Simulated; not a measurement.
# ThCo2, PBE: a self-consistent calculation at fixed positions

Program: an electronic-structure code (development build), plane waves with its own PAW datasets. The cell is strained, with displaced atoms. It was generated, and needn't be a real material.

## Input

Lengths are in Å, energies in eV and positions fractional. Keys for the starting density, mixing and convergence are left out.

```yaml
crystal:
  lattice:
    - [0.024831, 4.053512, 0.012096]
    - [4.018286, 0.024831, 0.005343]
    - [2.015065, 2.02447, -4.790633]
  atoms:
    - { symbol: Th, position: [0.001875, 0.997098, 0.964555] }
    - { symbol: Co, position: [0.682738, 0.245862, 0.515932] }
    - { symbol: Co, position: [0.302914, 0.715646, 0.474081] }
kpoints:
  mp_grid: { grid: [5, 5, 4], shift: [0.5, 0.5, 0.0] }
magnetization:
  spin_polarized: false
scf:
  occupations: { method: fermi_dirac }
  lower_state_search: "off"
hamiltonian:
  pseudopotentials: { kind: paw }
  xc: pbe
basis:
  ecutwfc: 420
```

## Result

- Free energy: -23483.7306 eV per cell, -7827.9102 eV per atom (its zero depends on the PAW datasets)
- Energy extrapolated to zero smearing: -23483.6113 eV per cell
- Valence electrons: 46
- k-points at the start of the run: 51
- Spin: not polarised

Electrons near each atom are the smooth valence density's integral over a sphere (radii in Å: Th 1.40, Co 1.39). The spheres may overlap, only waves up to 11 Å⁻¹ are summed, and the values aren't ionic charges.

| Atom | Electrons |
|---|---|
| Th 1 | 8.46 |
| Co 2 | 16.29 |
| Co 3 | 16.26 |

Long-wave Fourier components of the smooth valence density, as its integral over the cell times exp(-iG·r), in electrons:

| h k l | d, Å | Re | Im |
|---|---|---|---|
| 0 0 1 | 4.799 | -22.6 | 0.74 |
| 1 0 0 | 3.742 | -4.82 | -0.55 |
| 1 0 1 | 3.726 | 12.1 | 1.66 |
| 0 1 0 | 3.710 | 2.83 | -0.24 |
| 0 1 1 | 3.703 | 11.4 | 2.25 |
| 1 1 1 | 2.871 | -20.3 | -3.96 |
| 1 -1 0 | 2.836 | -18.2 | 1.54 |
| 1 0 -1 | 2.519 | 13.5 | -0.42 |
| 0 1 -1 | 2.506 | 1.60 | -0.58 |
| 1 0 2 | 2.504 | -0.35 | 0.77 |
| 0 1 2 | 2.500 | -5.60 | -0.33 |
| 1 1 0 | 2.471 | 23.5 | 3.61 |
| 1 1 2 | 2.457 | 23.9 | 6.06 |
| 1 -1 -1 | 2.444 | 20.4 | -2.49 |

This state isn't known to be the ground state.
